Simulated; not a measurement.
# Sn4Hf4, r2SCAN: a self-consistent calculation at fixed positions

Program: an electronic-structure code (development build), plane waves with its own PAW datasets. The cell is strained, with displaced atoms. It was generated, and needn't be a real material.

## Input

Lengths are in Å, energies in eV and positions fractional. Keys for the starting density, mixing and convergence are left out.

```yaml
crystal:
  lattice:
    - [5.70461, -0.050574, 0.085152]
    - [-0.050574, 5.655654, -0.04432]
    - [0.085152, -0.04432, 5.64813]
  atoms:
    - { symbol: Sn, position: [0.850946, 0.856357, 0.830627] }
    - { symbol: Sn, position: [0.650774, 0.145701, 0.350295] }
    - { symbol: Sn, position: [0.346918, 0.66701, 0.163021] }
    - { symbol: Sn, position: [0.163262, 0.334606, 0.66324] }
    - { symbol: Hf, position: [0.152018, 0.165631, 0.15521] }
    - { symbol: Hf, position: [0.361298, 0.875692, 0.642736] }
    - { symbol: Hf, position: [0.664463, 0.330897, 0.885077] }
    - { symbol: Hf, position: [0.83561, 0.630022, 0.351987] }
kpoints:
  mp_grid: { grid: [3, 3, 3], shift: [0.5, 0.0, 0.5] }
magnetization:
  spin_polarized: false
scf:
  occupations: { method: fermi_dirac }
  lower_state_search: "off"
hamiltonian:
  pseudopotentials: { kind: paw }
  xc: r2scan
basis:
  ecutwfc: 500
```

## Result

- Free energy: -87088.6598 eV per cell, -10886.0825 eV per atom (its zero depends on the PAW datasets)
- Energy extrapolated to zero smearing: -87088.5458 eV per cell
- Valence electrons: 160
- k-points at the start of the run: 14
- Spin: not polarised

Electrons near each atom are the smooth valence density's integral over a sphere (radii in Å: Sn 1.40, Hf 1.40). The spheres may overlap, only waves up to 11 Å⁻¹ are summed, and the values aren't ionic charges.

| Atom | Electrons |
|---|---|
| Sn 1 | 12.40 |
| Sn 2 | 12.50 |
| Sn 3 | 12.40 |
| Sn 4 | 12.41 |
| Hf 5 | 23.87 |
| Hf 6 | 23.92 |
| Hf 7 | 23.88 |
| Hf 8 | 23.84 |

Long-wave Fourier components of the smooth valence density, as the integral over the cell of the density times exp(-iG·r), in electrons:

| h k l | d, Å | Re | Im |
|---|---|---|---|
| 1 0 0 | 5.702 | -2.05 | 2.42 |
| 0 1 0 | 5.654 | 3.68 | -6.96 |
| 0 0 1 | 5.646 | 0.85 | -3.48 |
| 1 0 1 | 4.073 | 2.10 | -13.5 |
| 1 -1 0 | 4.051 | -4.18 | -18.7 |
| 0 1 -1 | 4.026 | -2.37 | -31.3 |
| 1 1 0 | 3.980 | -6.10 | -24.2 |
| 0 1 1 | 3.965 | -3.50 | -15.5 |
| 1 0 -1 | 3.953 | 0.71 | 18.1 |
| 1 -1 1 | 3.342 | 16.3 | -17.3 |
| 1 1 1 | 3.269 | 21.4 | 18.3 |
| 1 -1 -1 | 3.242 | 17.7 | 18.4 |
| 1 1 -1 | 3.238 | 29.8 | -11.0 |
| 2 0 0 | 2.851 | -35.4 | 1.11 |

This state isn't known to be the ground state.
